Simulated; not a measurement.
# CsScH2, r2SCAN: a self-consistent calculation at fixed positions

Program: an electronic-structure code (development build), plane waves with its own PAW datasets. The cell is a known structure type with other elements put in, then strained and with its atoms displaced. It was generated, and needn't be a real material.

## Input

Lengths are in Å, energies in eV and positions fractional. Keys for the starting density, mixing and convergence are left out.

```yaml
crystal:
  lattice:
    - [3.497505, -0.015089, 0.014493]
    - [-1.76182, 3.055051, -0.022307]
    - [0.033538, -2.061457, 6.033944]
  atoms:
    - { symbol: Cs, position: [0.498345, 0.958853, 0.494518] }
    - { symbol: Sc, position: [0.994874, 0.997097, 0.006835] }
    - { symbol: H, position: [0.258654, 0.48923, 0.793072] }
    - { symbol: H, position: [0.740096, 0.480201, 0.216722] }
kpoints:
  mp_grid: { grid: [6, 6, 3], shift: [0.0, 0.5, 0.0] }
magnetization:
  spin_polarized: false
scf:
  occupations: { method: gaussian, width: 0.0201 }
  lower_state_search: "off"
hamiltonian:
  pseudopotentials: { kind: paw }
  xc: r2scan
basis:
  ecutwfc: 500
```

## Result

- Free energy: -7857.5808 eV per cell, -1964.3952 eV per atom (its zero depends on the PAW datasets)
- Energy extrapolated to zero smearing: -7857.5803 eV per cell
- Valence electrons: 22
- k-points at the start of the run: 54
- Spin: not polarised

Electrons near each atom are the smooth valence density's integral over a sphere (radii in Å: Cs 1.40, Sc 1.40, H 0.66). The spheres may overlap, only waves up to 11 Å⁻¹ are summed, and the values aren't ionic charges.

| Atom | Electrons |
|---|---|
| Cs 1 | 6.82 |
| Sc 2 | 9.40 |
| H 3 | 0.64 |
| H 4 | 0.65 |

Long-wave Fourier components of the smooth valence density, as its integral over the cell times exp(-iG·r), in electrons:

| h k l | d, Å | Re | Im |
|---|---|---|---|
| 0 0 1 | 6.024 | 3.16 | -0.64 |
| 0 0 2 | 3.012 | 7.91 | -0.27 |
| 0 1 -1 | 3.010 | 3.02 | -0.31 |
| 1 -1 0 | 2.996 | 3.43 | 0.80 |
| 1 0 0 | 2.982 | 3.20 | 0.17 |
| 1 -1 1 | 2.896 | 7.38 | -0.57 |
| 0 1 0 | 2.879 | 7.22 | 0.65 |
| 1 0 -1 | 2.864 | 7.27 | 0.34 |
| 0 1 -2 | 2.538 | 8.40 | 1.12 |
| 1 0 1 | 2.514 | 8.45 | -0.01 |
| 1 -1 -1 | 2.511 | 8.40 | -0.30 |
| 1 -1 2 | 2.342 | 2.98 | 0.02 |
| 0 1 1 | 2.318 | 3.28 | -0.55 |
| 1 0 -2 | 2.316 | 3.04 | 0.62 |

This state isn't known to be the ground state.
